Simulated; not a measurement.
# LaHg, PBEsol: a self-consistent calculation at fixed positions

Program: an electronic-structure code (development build), plane waves with its own PAW datasets. The cell is a known structure type with other elements put in, then strained and with its atoms displaced. It was generated, and needn't be a real material.

## Input

Lengths are in Å, energies in eV and positions fractional. Keys for the starting density, mixing and convergence are left out.

```yaml
crystal:
  lattice:
    - [4.010026, -0.052889, -0.017695]
    - [-0.052889, 3.992586, 0.03711]
    - [-0.017695, 0.03711, 3.857368]
  atoms:
    - { symbol: La, position: [0.496246, 0.482088, 0.491502] }
    - { symbol: Hg, position: [0.974808, 0.047781, 0.015545] }
kpoints:
  mp_grid: { grid: [5, 5, 5], shift: [0.5, 0.5, 0.0] }
magnetization:
  spin_polarized: false
scf:
  occupations: { method: cold, width: 0.0936 }
  lower_state_search: "off"
hamiltonian:
  pseudopotentials: { kind: paw }
  xc: pbesol
basis:
  ecutwfc: 420
```

## Result

- Free energy: -19830.2483 eV per cell, -9915.1241 eV per atom (its zero depends on the PAW datasets)
- Energy extrapolated to zero smearing: -19830.2471 eV per cell
- Valence electrons: 31
- k-points at the start of the run: 63
- Spin: not polarised

Electrons near each atom are the smooth valence density's integral over a sphere (radii in Å: La 1.40, Hg 1.40). The spheres may overlap, only waves up to 11 Å⁻¹ are summed, and the values aren't ionic charges.

| Atom | Electrons |
|---|---|
| La 1 | 8.16 |
| Hg 2 | 18.62 |

Long-wave Fourier components of the smooth valence density, as its integral over the cell times exp(-iG·r), in electrons:

| h k l | d, Å | Re | Im |
|---|---|---|---|
| 1 0 0 | 4.009 | 9.10 | 2.27 |
| 0 1 0 | 3.991 | 8.66 | -5.18 |
| 0 0 1 | 3.857 | 9.18 | -1.76 |
| 1 -1 0 | 2.866 | 14.4 | 4.98 |
| 0 1 1 | 2.800 | 14.2 | -3.98 |
| 1 1 0 | 2.792 | 15.0 | -1.19 |
| 1 0 -1 | 2.791 | 14.8 | 2.85 |
| 1 0 1 | 2.767 | 15.0 | 0.96 |
| 0 1 -1 | 2.748 | 14.6 | -2.12 |
| 1 -1 -1 | 2.322 | 5.71 | 5.35 |
| 1 -1 1 | 2.279 | 6.42 | 3.35 |
| 1 1 1 | 2.269 | 6.76 | -2.61 |
| 1 1 -1 | 2.254 | 6.95 | -0.59 |
| 2 0 0 | 2.004 | 8.81 | 2.48 |

This state isn't known to be the ground state.
